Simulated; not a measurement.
# Pd2F4, r2SCAN: a self-consistent calculation at fixed positions

Program: an electronic-structure code (development build), plane waves with its own PAW datasets. The cell is a known structure type with other elements put in, then strained and with its atoms displaced. It was generated, and needn't be a real material.

## Input

Lengths are in Å, energies in eV and positions fractional. Keys for the starting density, mixing and convergence are left out.

```yaml
crystal:
  lattice:
    - [3.04574, 0.027483, 0.01777]
    - [0.024093, 2.75013, 0.055304]
    - [0.051306, 0.182139, 9.055375]
  atoms:
    - { symbol: Pd, position: [0.006864, 0.423907, 0.993229], spin: 1.0 }
    - { symbol: Pd, position: [0.483212, 0.964146, 0.500148], spin: 1.0 }
    - { symbol: F, position: [0.158624, 0.980658, 0.141087] }
    - { symbol: F, position: [0.352833, 0.489581, 0.625683] }
    - { symbol: F, position: [0.68774, 0.49578, 0.37121] }
    - { symbol: F, position: [0.821388, 0.965319, 0.87804] }
kpoints:
  mp_grid: { grid: [6, 7, 2], shift: [0.0, 0.0, 0.0] }
magnetization:
  spin_polarized: true
scf:
  occupations: { method: fermi_dirac }
hamiltonian:
  pseudopotentials: { kind: paw }
  xc: r2scan
basis:
  ecutwfc: 500
```

## Result

- Free energy: -17204.1413 eV per cell, -2867.3569 eV per atom (its zero depends on the PAW datasets)
- Energy extrapolated to zero smearing: -17204.1408 eV per cell
- Valence electrons: 64
- k-points at the start of the run: 44
- Spin: collinear, with every site's spin moment under 0.01 μB

Electrons near each atom are the smooth valence density's integral over a sphere (radii in Å: Pd 1.40, F 0.96). The spheres may overlap, only waves up to 11 Å⁻¹ are summed, and the values aren't ionic charges.

| Atom | Electrons |
|---|---|
| Pd 1 | 18.28 |
| Pd 2 | 18.41 |
| F 3 | 6.77 |
| F 4 | 6.90 |
| F 5 | 6.80 |
| F 6 | 6.90 |

Long-wave Fourier components of the smooth valence density, as the integral over the cell of the density times exp(-iG·r), in electrons:

| h k l | d, Å | Re | Im |
|---|---|---|---|
| 0 0 1 | 9.050 | -0.31 | 0.05 |
| 0 0 2 | 4.525 | 27.5 | 1.30 |
| 1 0 0 | 3.045 | 0.02 | -0.69 |
| 0 0 3 | 3.017 | -0.55 | 3.31 |
| 1 0 1 | 2.896 | 29.0 | -0.09 |
| 1 0 -1 | 2.877 | 29.2 | 1.88 |
| 0 1 0 | 2.748 | 0.80 | -1.31 |
| 0 1 1 | 2.659 | -5.77 | -6.50 |
| 0 1 -1 | 2.601 | -5.70 | -4.82 |
| 1 0 2 | 2.539 | -16.9 | 0.84 |
| 1 0 -2 | 2.514 | 16.1 | -2.11 |
| 0 1 2 | 2.392 | 0.12 | -3.04 |
| 0 1 -2 | 2.308 | 0.62 | -1.51 |
| 0 0 4 | 2.262 | 0.18 | 3.26 |

This state isn't known to be the ground state.
